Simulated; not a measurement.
# SiBaFe2O5, a composed functional: a self-consistent calculation at fixed positions

Program: an electronic-structure code (development build), plane waves with its own PAW datasets. The cell is a known structure type with other elements put in, at an estimated volume. It was generated, and needn't be a real material.

## Input

Lengths are in Å, energies in eV and positions fractional. Keys for the starting density, mixing and convergence are left out.

```yaml
crystal:
  lattice:
    - [3.816717, 0.0, 0.0]
    - [0.0, 3.797446, 0.0]
    - [0.0, 0.0, 7.340967]
  atoms:
    - { symbol: Si, position: [0.0, 0.0, 0.5] }
    - { symbol: Ba, position: [0.0, 0.0, 0.0] }
    - { symbol: Fe, position: [0.5, 0.5, 0.26399] }
    - { symbol: Fe, position: [0.5, 0.5, 0.73601] }
    - { symbol: O, position: [0.5, 0.5, 0.0] }
    - { symbol: O, position: [0.5, 0.0, 0.3137] }
    - { symbol: O, position: [0.5, 0.0, 0.6863] }
    - { symbol: O, position: [0.0, 0.5, 0.3127] }
    - { symbol: O, position: [0.0, 0.5, 0.6873] }
kpoints:
  mp_grid: { grid: [5, 5, 3], shift: [0.5, 0.5, 0.5] }
magnetization:
  spin_polarized: false
scf:
  occupations: { method: fermi_dirac }
  lower_state_search: "off"
hamiltonian:
  pseudopotentials: { kind: paw }
  xc: { exchange: r2scan, correlation: pbesol }
basis:
  ecutwfc: 500
```

## Result

- Free energy: -18444.1347 eV per cell, -2049.3483 eV per atom (its zero depends on the PAW datasets)
- Energy extrapolated to zero smearing: -18444.0237 eV per cell
- Valence electrons: 76
- k-points at the start of the run: 18
- Spin: not polarised

Electrons near each atom are the smooth valence density's integral over a sphere (radii in Å: Si 1.40, Ba 1.40, Fe 1.40, O 0.95). The spheres may overlap, only waves up to 11 Å⁻¹ are summed, and the values aren't ionic charges.

| Atom | Electrons |
|---|---|
| Si 1 | 2.76 |
| Ba 2 | 7.43 |
| Fe 3 | 16.44 |
| Fe 4 | 16.44 |
| O 5 | 5.76 |
| O 6 | 5.69 |
| O 7 | 5.69 |
| O 8 | 5.69 |
| O 9 | 5.69 |

Long-wave Fourier components of the smooth valence density, as its integral over the cell times exp(-iG·r), in electrons:

| h k l | d, Å | Re | Im |
|---|---|---|---|
| 0 0 1 | 7.341 | -0.69 | 0.00 |
| 1 0 0 | 3.817 | -23.9 | 0.00 |
| 0 1 0 | 3.797 | -23.9 | 0.00 |
| 0 0 2 | 3.671 | -27.5 | 0.00 |
| 1 0 1 | 3.386 | 0.15 | 0.00 |
| 1 0 -1 | 3.386 | 0.15 | 0.00 |
| 0 1 1 | 3.373 | 0.03 | 0.00 |
| 0 1 -1 | 3.373 | 0.03 | 0.00 |
| 1 1 0 | 2.692 | 12.1 | 0.00 |
| 1 -1 0 | 2.692 | 12.1 | 0.00 |
| 1 0 2 | 2.646 | 19.8 | 0.00 |
| 1 0 -2 | 2.646 | 19.8 | 0.00 |
| 0 1 2 | 2.639 | 19.9 | 0.00 |
| 0 1 -2 | 2.639 | 19.9 | 0.00 |

This state isn't known to be the ground state.
